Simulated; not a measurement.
# MgSn, r2SCAN: a self-consistent calculation at fixed positions

Program: an electronic-structure code (development build), plane waves with its own PAW datasets. The system is an isolated atom, molecule or cluster in a periodic box.

## Input

Lengths are in Å, energies in eV and positions fractional. Keys for the starting density, mixing and convergence are left out.

```yaml
crystal:
  lattice:
    - [10.377911, 0.0, 0.0]
    - [0.0, 13.47728, 0.0]
    - [0.0, 0.0, 10.859792]
  atoms:
    - { symbol: Mg, position: [0.359221, 0.963255, 0.308276] }
    - { symbol: Sn, position: [0.348401, 0.805287, 0.207417] }
kpoints:
  mp_grid: { grid: [1, 1, 1], shift: [0.0, 0.0, 0.0] }
magnetization:
  spin_polarized: false
scf:
  occupations: { method: fermi_dirac }
  lower_state_search: "off"
hamiltonian:
  pseudopotentials: { kind: paw }
  xc: r2scan
basis:
  ecutwfc: 500
```

## Result

- Free energy: -7960.1622 eV per cell, -3980.0811 eV per atom (its zero depends on the PAW datasets)
- Energy extrapolated to zero smearing: -7960.0233 eV per cell
- Valence electrons: 24
- k-points at the start of the run: 1
- Spin: not polarised

Electrons near each atom are the smooth valence density's integral over a sphere (radii in Å: Mg 1.40, Sn 1.40). The spheres may overlap, only waves up to 11 Å⁻¹ are summed, and the values aren't ionic charges.

| Atom | Electrons |
|---|---|
| Mg 1 | 8.89 |
| Sn 2 | 12.14 |

Long-wave Fourier components of the smooth valence density, as its integral over the cell times exp(-iG·r), in electrons:

| h k l | d, Å | Re | Im |
|---|---|---|---|
| 0 1 0 | 13.477 | 14.0 | 15.1 |
| 0 0 1 | 10.860 | 0.21 | -21.8 |
| 1 0 0 | 10.378 | -13.7 | -18.1 |
| 0 1 1 | 8.456 | 11.8 | -10.3 |
| 0 1 -1 | 8.456 | -15.8 | 15.1 |
| 1 1 0 | 8.223 | 3.35 | -18.9 |
| 1 -1 0 | 8.223 | -19.8 | -2.09 |
| 1 0 1 | 7.503 | -16.4 | 12.2 |
| 1 0 -1 | 7.503 | 16.6 | -12.7 |
| 0 2 0 | 6.739 | -1.52 | 12.1 |
| 1 1 1 | 6.556 | -14.1 | -2.94 |
| 1 1 -1 | 6.556 | 20.4 | 3.28 |
| 1 -1 1 | 6.556 | -2.46 | 20.7 |
| 1 -1 -1 | 6.556 | 1.26 | -15.3 |

This state isn't known to be the ground state.
